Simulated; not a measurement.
# Fe2O2, a composed functional: a self-consistent calculation at fixed positions

Program: an electronic-structure code (development build), plane waves with its own PAW datasets. The cell is a known structure type with other elements put in, at an estimated volume. It was generated, and needn't be a real material.

## Input

Lengths are in Å, energies in eV and positions fractional. Keys for the starting density, mixing and convergence are left out.

```yaml
crystal:
  lattice:
    - [3.067107, 0.0, 0.0]
    - [-1.533553, 2.656196, 0.0]
    - [0.0, 0.0, 4.91549]
  atoms:
    - { symbol: Fe, position: [0.66667, 0.33333, 0.0], spin: 4.0 }
    - { symbol: Fe, position: [0.33334, 0.66667, 0.5], spin: 4.0 }
    - { symbol: O, position: [0.66667, 0.33333, 0.345], spin: 0.0 }
    - { symbol: O, position: [0.33334, 0.66667, 0.845], spin: 0.0 }
kpoints:
  mp_grid: { grid: [7, 7, 4], shift: [0, 0, 0] }
magnetization:
  spin_polarized: true
scf:
  occupations: { method: cold, width: 0.1342 }
hamiltonian:
  pseudopotentials: { kind: paw }
  xc:
    exchange: pbe
    correlation: pbe
    exx: { coeff: 0.422, omega: 0.141 }
basis:
  ecutwfc: 420
```

## Result

- Free energy: -10091.8197 eV per cell, -2522.9549 eV per atom (its zero depends on the PAW datasets)
- Energy extrapolated to zero smearing: -10091.8197 eV per cell
- Valence electrons: 44
- k-points at the start of the run: 24
- Spin: collinear
- Total spin moment of the cell: about 0.0 μB

Electrons near each atom are the smooth valence density's integral over a sphere (radii in Å: Fe 1.40, O 0.95). The spheres may overlap, only waves up to 11 Å⁻¹ are summed, and the values aren't ionic charges. The spin moments are the program's own, from other spheres that don't overlap.

| Atom | Electrons | Spin moment, μB |
|---|---|---|
| Fe 1 | 16.79 | 3.00 |
| Fe 2 | 16.79 | -3.00 |
| O 3 | 6.02 | -0.04 |
| O 4 | 6.02 | 0.04 |

Long-wave Fourier components of the smooth valence density, as its integral over the cell times exp(-iG·r), in electrons:

| h k l | d, Å | Re | Im |
|---|---|---|---|
| 0 1 0 | 2.656 | -14.8 | 0.00 |
| 1 0 0 | 2.656 | -14.8 | -0.03 |
| 1 -1 0 | 2.656 | -14.8 | -0.03 |
| 0 0 2 | 2.458 | 17.4 | 7.35 |
| 0 1 1 | 2.337 | -5.39 | -13.2 |
| 0 1 -1 | 2.337 | 5.39 | -13.2 |
| 1 0 1 | 2.337 | 5.35 | 13.1 |
| 1 0 -1 | 2.337 | -5.37 | 13.2 |
| 1 -1 1 | 2.337 | -5.35 | -13.1 |
| 1 -1 -1 | 2.337 | 5.37 | -13.2 |
| 0 1 2 | 1.804 | -6.74 | -2.44 |
| 0 1 -2 | 1.804 | -6.74 | 2.44 |
| 1 0 2 | 1.804 | -6.61 | -2.36 |
| 1 0 -2 | 1.804 | -6.85 | 2.35 |

This state isn't known to be the ground state.
